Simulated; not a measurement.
# S2Cr, a composed functional: a self-consistent calculation at fixed positions

Program: an electronic-structure code (development build), plane waves with its own PAW datasets. The cell is a crystal's, with a point defect. It was generated, and needn't be a real material.

## Input

Lengths are in Å, energies in eV and positions fractional. Keys for the starting density, mixing and convergence are left out.

```yaml
crystal:
  lattice:
    - [3.592337, 0.008194, -0.005653]
    - [-1.805477, 1.050188, 7.481837]
    - [-1.803265, -3.126821, -0.002785]
  atoms:
    - { symbol: S, position: [0.780421, 0.169076, 0.36718] }
    - { symbol: Cr, position: [0.932659, 0.990989, 0.025713] }
    - { symbol: S, position: [0.15509, 0.827017, 0.6212] }
kpoints:
  mp_grid: { grid: [6, 3, 6], shift: [0.5, 0.0, 0.0] }
magnetization:
  spin_polarized: false
scf:
  occupations: { method: fermi_dirac, width: 0.1435 }
  lower_state_search: "off"
hamiltonian:
  pseudopotentials: { kind: paw }
  xc: { exchange: r2scan, correlation: pbesol }
basis:
  ecutwfc: 500
```

## Result

- Free energy: -5203.9505 eV per cell, -1734.6502 eV per atom (its zero depends on the PAW datasets)
- Energy extrapolated to zero smearing: -5203.8047 eV per cell
- Valence electrons: 26
- k-points at the start of the run: 54
- Spin: not polarised

Electrons near each atom are the smooth valence density's integral over a sphere (radii in Å: S 1.32, Cr 1.40). The spheres may overlap, only waves up to 11 Å⁻¹ are summed, and the values aren't ionic charges.

| Atom | Electrons |
|---|---|
| S 1 | 5.29 |
| Cr 2 | 13.35 |
| S 3 | 5.31 |

Long-wave Fourier components of the smooth valence density, as the integral over the cell of the density times exp(-iG·r), in electrons:

| h k l | d, Å | Re | Im |
|---|---|---|---|
| 0 1 0 | 7.477 | 17.8 | 0.79 |
| 0 2 0 | 3.739 | 6.65 | 1.09 |
| 0 0 1 | 3.091 | 5.51 | -1.69 |
| 1 0 -1 | 3.090 | 2.82 | 4.46 |
| 1 -1 0 | 3.080 | 5.44 | 2.75 |
| 0 1 -1 | 3.011 | 10.6 | 1.98 |
| 1 -1 -1 | 3.007 | 7.34 | 4.64 |
| 1 0 0 | 2.991 | 10.4 | 4.20 |
| 1 1 -1 | 2.725 | 3.59 | 4.66 |
| 0 1 1 | 2.724 | 4.44 | -1.17 |
| 1 -2 0 | 2.724 | 4.05 | 1.93 |
| 0 2 -1 | 2.567 | 11.6 | 2.21 |
| 1 -2 -1 | 2.563 | 10.3 | 4.20 |
| 1 1 0 | 2.549 | 10.9 | 4.59 |

This state isn't known to be the ground state. Spin polarisation was switched off, and a magnetic state may lie much lower.
